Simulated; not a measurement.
# NiCl2, a composed functional: a self-consistent calculation at fixed positions

Program: an electronic-structure code (development build), plane waves with its own PAW datasets. The cell is strained, with displaced atoms. It was generated, and needn't be a real material.

## Input

Lengths are in Å, energies in eV and positions fractional. Keys for the starting density, mixing and convergence are left out.

```yaml
crystal:
  lattice:
    - [3.471283, -0.007806, 0.020632]
    - [-1.742402, 2.993987, -0.012679]
    - [0.038864, -1.99793, 5.722482]
  atoms:
    - { symbol: Ni, position: [0.076538, 0.083552, 0.026377] }
    - { symbol: Cl, position: [0.23362, 0.513698, 0.808488] }
    - { symbol: Cl, position: [0.755539, 0.431855, 0.252664] }
kpoints:
  mp_grid: { grid: [6, 6, 3], shift: [0.0, 0.5, 0.5] }
magnetization:
  spin_polarized: false
scf:
  occupations: { method: fermi_dirac }
  lower_state_search: "off"
hamiltonian:
  pseudopotentials: { kind: paw }
  xc: { exchange: { slater: 0.47, rpw86: 0.53 }, correlation: pbe }
basis:
  ecutwfc: 420
```

## Result

- Free energy: -7934.8135 eV per cell, -2644.9378 eV per atom (its zero depends on the PAW datasets)
- Energy extrapolated to zero smearing: -7934.7157 eV per cell
- Valence electrons: 32
- k-points at the start of the run: 54
- Spin: not polarised

Electrons near each atom are the smooth valence density's integral over a sphere (radii in Å: Ni 1.38, Cl 1.28). The spheres may overlap, only waves up to 11 Å⁻¹ are summed, and the values aren't ionic charges.

| Atom | Electrons |
|---|---|
| Ni 1 | 17.73 |
| Cl 2 | 6.25 |
| Cl 3 | 6.22 |

Long-wave Fourier components of the smooth valence density, as its integral over the cell times exp(-iG·r), in electrons:

| h k l | d, Å | Re | Im |
|---|---|---|---|
| 0 0 1 | 5.721 | 18.1 | -3.09 |
| 1 -1 0 | 2.957 | 11.3 | 0.90 |
| 1 0 0 | 2.956 | 12.3 | -6.18 |
| 0 1 -1 | 2.946 | 13.0 | -4.51 |
| 0 0 2 | 2.860 | 6.95 | -2.06 |
| 1 -1 1 | 2.849 | 7.08 | 0.48 |
| 0 1 0 | 2.822 | 5.35 | -7.65 |
| 1 0 -1 | 2.820 | 6.52 | -5.47 |
| 1 0 1 | 2.468 | 14.5 | -8.11 |
| 0 1 -2 | 2.455 | 16.0 | 0.16 |
| 1 -1 -1 | 2.450 | 16.1 | 2.76 |
| 1 -1 2 | 2.275 | 11.0 | -3.19 |
| 0 1 1 | 2.253 | 7.09 | -7.32 |
| 1 0 -2 | 2.247 | 9.81 | -2.44 |

This state isn't known to be the ground state.
